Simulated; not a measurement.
# Ba2YbTaO6, a composed functional: a self-consistent calculation at fixed positions

Program: an electronic-structure code (development build), plane waves with its own PAW datasets. The cell is strained, with displaced atoms. It was generated, and needn't be a real material.

## Input

Lengths are in Å, energies in eV and positions fractional. Keys for the starting density, mixing and convergence are left out.

```yaml
crystal:
  lattice:
    - [0.008072, 4.372986, 4.272332]
    - [4.327464, 0.01306, 4.267344]
    - [4.278828, 4.319361, 0.061696]
  atoms:
    - { symbol: Ba, position: [0.231986, 0.281455, 0.183398] }
    - { symbol: Ba, position: [0.746756, 0.775154, 0.714143] }
    - { symbol: Yb, position: [0.490365, 0.476758, 0.479857] }
    - { symbol: Ta, position: [0.941877, 0.021126, 0.020856] }
    - { symbol: O, position: [0.72931, 0.241043, 0.265213] }
    - { symbol: O, position: [0.175085, 0.827632, 0.253607] }
    - { symbol: O, position: [0.249001, 0.703365, 0.769599] }
    - { symbol: O, position: [0.750009, 0.229786, 0.804539] }
    - { symbol: O, position: [0.222361, 0.25753, 0.758461] }
    - { symbol: O, position: [0.797198, 0.736696, 0.230183] }
kpoints:
  mp_grid: { grid: [4, 4, 4], shift: [0.5, 0.5, 0.0] }
magnetization:
  spin_polarized: false
scf:
  occupations: { method: fermi_dirac }
  lower_state_search: standard
hamiltonian:
  pseudopotentials: { kind: paw }
  xc: { exchange: r2scan, correlation: pbe }
basis:
  ecutwfc: 500
```

## Result

- Free energy: -39100.4320 eV per cell, -3910.0432 eV per atom (its zero depends on the PAW datasets)
- Energy extrapolated to zero smearing: -39100.3163 eV per cell
- Valence electrons: 93
- k-points at the start of the run: 32
- Spin: not polarised

Electrons near each atom are the smooth valence density's integral over a sphere (radii in Å: Ba 1.40, Yb 1.40, Ta 1.40, O 0.95). The spheres may overlap, only waves up to 11 Å⁻¹ are summed, and the values aren't ionic charges.

| Atom | Electrons |
|---|---|
| Ba 1 | 7.41 |
| Ba 2 | 7.34 |
| Yb 3 | 22.40 |
| Ta 4 | 12.06 |
| O 5 | 5.86 |
| O 6 | 5.74 |
| O 7 | 5.65 |
| O 8 | 5.87 |
| O 9 | 5.74 |
| O 10 | 5.80 |

Long-wave Fourier components of the smooth valence density, as the integral over the cell of the density times exp(-iG·r), in electrons:

| h k l | d, Å | Re | Im |
|---|---|---|---|
| 1 1 1 | 4.988 | -9.80 | -6.16 |
| 1 0 0 | 4.974 | -6.22 | 2.32 |
| 0 1 0 | 4.967 | -9.53 | -4.90 |
| 0 0 1 | 4.893 | -6.59 | -3.65 |
| 1 0 1 | 4.339 | 28.8 | 0.10 |
| 0 1 1 | 4.299 | 25.8 | -2.69 |
| 1 1 0 | 4.238 | 26.8 | 10.8 |
| 1 -1 0 | 3.068 | 21.6 | 0.49 |
| 2 1 1 | 3.056 | 19.3 | 12.7 |
| 1 1 2 | 3.039 | 18.6 | 13.4 |
| 1 2 1 | 3.038 | 18.7 | 1.98 |
| 0 1 -1 | 3.009 | 20.2 | -0.23 |
| 1 0 -1 | 2.998 | 19.2 | 3.28 |
| 2 0 1 | 2.624 | -13.8 | -2.59 |

This state isn't known to be the ground state.
